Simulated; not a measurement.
# O4Br2Cd2Bi2, r2SCAN: a self-consistent calculation at fixed positions

Program: an electronic-structure code (development build), plane waves with its own PAW datasets. The cell is a known structure type with other elements put in, then strained and with its atoms displaced. It was generated, and needn't be a real material.

## Input

Lengths are in Å, energies in eV and positions fractional. Keys for the starting density, mixing and convergence are left out.

```yaml
crystal:
  lattice:
    - [7.803702, 0.003393, 0.040466]
    - [0.001851, 4.21262, -0.022116]
    - [-1.213856, -0.032259, 5.985538]
  atoms:
    - { symbol: O, position: [0.871766, 0.252443, 0.515413] }
    - { symbol: O, position: [0.139071, 0.750315, 0.486695] }
    - { symbol: O, position: [0.395638, 0.254761, 0.549574] }
    - { symbol: O, position: [0.601682, 0.753965, 0.43602] }
    - { symbol: Br, position: [0.822873, 0.759562, 0.035745] }
    - { symbol: Br, position: [0.183139, 0.253424, 0.962664] }
    - { symbol: Cd, position: [0.91492, 0.745889, 0.659023] }
    - { symbol: Cd, position: [0.08966, 0.249452, 0.333541] }
    - { symbol: Bi, position: [0.592404, 0.24957, 0.301128] }
    - { symbol: Bi, position: [0.408455, 0.745976, 0.688261] }
kpoints:
  mp_grid: { grid: [3, 4, 3], shift: [0.5, 0.0, 0.5] }
magnetization:
  spin_polarized: false
scf:
  occupations: { method: cold, width: 0.0694 }
  lower_state_search: "off"
hamiltonian:
  pseudopotentials: { kind: paw }
  xc: r2scan
basis:
  ecutwfc: 500
```

## Result

- Free energy: -49220.1915 eV per cell, -4922.0192 eV per atom (its zero depends on the PAW datasets)
- Energy extrapolated to zero smearing: -49220.1915 eV per cell
- Valence electrons: 108
- k-points at the start of the run: 19
- Spin: not polarised

Electrons near each atom are the smooth valence density's integral over a sphere (radii in Å: O 0.95, Br 1.40, Cd 1.40, Bi 1.40). The spheres may overlap, only waves up to 11 Å⁻¹ are summed, and the values aren't ionic charges.

| Atom | Electrons |
|---|---|
| O 1 | 5.63 |
| O 2 | 5.65 |
| O 3 | 5.66 |
| O 4 | 5.66 |
| Br 5 | 6.16 |
| Br 6 | 6.17 |
| Cd 7 | 18.69 |
| Cd 8 | 18.70 |
| Bi 9 | 12.62 |
| Bi 10 | 12.66 |

Long-wave Fourier components of the smooth valence density, as its integral over the cell times exp(-iG·r), in electrons:

| h k l | d, Å | Re | Im |
|---|---|---|---|
| 1 0 0 | 7.656 | 13.3 | -0.84 |
| 0 0 1 | 5.992 | -37.9 | -1.06 |
| 1 0 -1 | 5.236 | -3.59 | 0.10 |
| 1 0 1 | 4.329 | -3.92 | 1.03 |
| 0 1 0 | 4.212 | -0.50 | -0.01 |
| 2 0 0 | 3.828 | 18.2 | -0.12 |
| 1 -1 0 | 3.693 | 11.1 | 0.30 |
| 1 1 0 | 3.689 | -11.2 | 0.32 |
| 2 0 -1 | 3.553 | 25.4 | -1.21 |
| 0 1 -1 | 3.463 | 36.3 | -0.24 |
| 0 1 1 | 3.429 | -35.1 | -1.71 |
| 1 1 -1 | 3.296 | 5.63 | -0.10 |
| 1 -1 -1 | 3.269 | -5.51 | 0.71 |
| 1 -1 1 | 3.032 | 11.3 | -0.53 |

This state isn't known to be the ground state.
